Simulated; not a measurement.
# V4Re2B4, PBE: a self-consistent calculation at fixed positions

Program: an electronic-structure code (development build), plane waves with its own PAW datasets. The cell is a known structure type with other elements put in, then strained and with its atoms displaced. It was generated, and needn't be a real material.

## Input

Lengths are in Å, energies in eV and positions fractional. Keys for the starting density, mixing and convergence are left out.

```yaml
crystal:
  lattice:
    - [5.648422, 0.001846, 0.023511]
    - [0.001846, 5.730149, -0.057552]
    - [0.012712, -0.031118, 3.126067]
  atoms:
    - { symbol: V, position: [0.148535, 0.670929, 0.452635] }
    - { symbol: V, position: [0.320384, 0.176789, 0.495869] }
    - { symbol: V, position: [0.853019, 0.312458, 0.556758] }
    - { symbol: V, position: [0.678162, 0.84541, 0.455504] }
    - { symbol: Re, position: [0.99831, 0.005673, 0.974069] }
    - { symbol: Re, position: [0.484014, 0.498376, 0.97654] }
    - { symbol: B, position: [0.38405, 0.922687, 0.040036] }
    - { symbol: B, position: [0.060591, 0.413171, 0.013102] }
    - { symbol: B, position: [0.610954, 0.095829, 0.960301] }
    - { symbol: B, position: [0.885746, 0.58983, 0.952252] }
kpoints:
  mp_grid: { grid: [3, 3, 6], shift: [0.0, 0.5, 0.0] }
magnetization:
  spin_polarized: false
scf:
  occupations: { method: fermi_dirac }
  lower_state_search: "off"
hamiltonian:
  pseudopotentials: { kind: paw }
  xc: pbe
basis:
  ecutwfc: 420
```

## Result

- Free energy: -34012.5701 eV per cell, -3401.2570 eV per atom (its zero depends on the PAW datasets)
- Energy extrapolated to zero smearing: -34012.4869 eV per cell
- Valence electrons: 94
- k-points at the start of the run: 28
- Spin: not polarised

Electrons near each atom are the smooth valence density's integral over a sphere (radii in Å: V 1.40, Re 1.40, B 1.15). The spheres may overlap, only waves up to 11 Å⁻¹ are summed, and the values aren't ionic charges.

| Atom | Electrons |
|---|---|
| V 1 | 12.92 |
| V 2 | 12.93 |
| V 3 | 13.31 |
| V 4 | 12.86 |
| Re 5 | 14.28 |
| Re 6 | 13.87 |
| B 7 | 3.39 |
| B 8 | 3.83 |
| B 9 | 3.44 |
| B 10 | 3.68 |

Long-wave Fourier components of the smooth valence density, as its integral over the cell times exp(-iG·r), in electrons:

| h k l | d, Å | Re | Im |
|---|---|---|---|
| 0 1 0 | 5.729 | 1.66 | -2.11 |
| 1 0 0 | 5.648 | 4.26 | -0.59 |
| 1 1 0 | 4.024 | 5.35 | 2.05 |
| 1 -1 0 | 4.021 | 7.00 | 2.81 |
| 0 0 1 | 3.126 | -10.4 | 0.89 |
| 0 2 0 | 2.865 | 0.29 | -0.53 |
| 2 0 0 | 2.824 | 2.38 | 2.12 |
| 0 1 -1 | 2.767 | -7.80 | 1.97 |
| 1 0 1 | 2.744 | -4.85 | 1.78 |
| 1 0 -1 | 2.725 | 0.99 | -1.53 |
| 0 1 1 | 2.721 | 4.92 | -0.87 |
| 1 2 0 | 2.556 | -20.5 | -1.31 |
| 1 -2 0 | 2.554 | 15.9 | 1.41 |
| 2 1 0 | 2.534 | 17.1 | -1.82 |

This state isn't known to be the ground state.
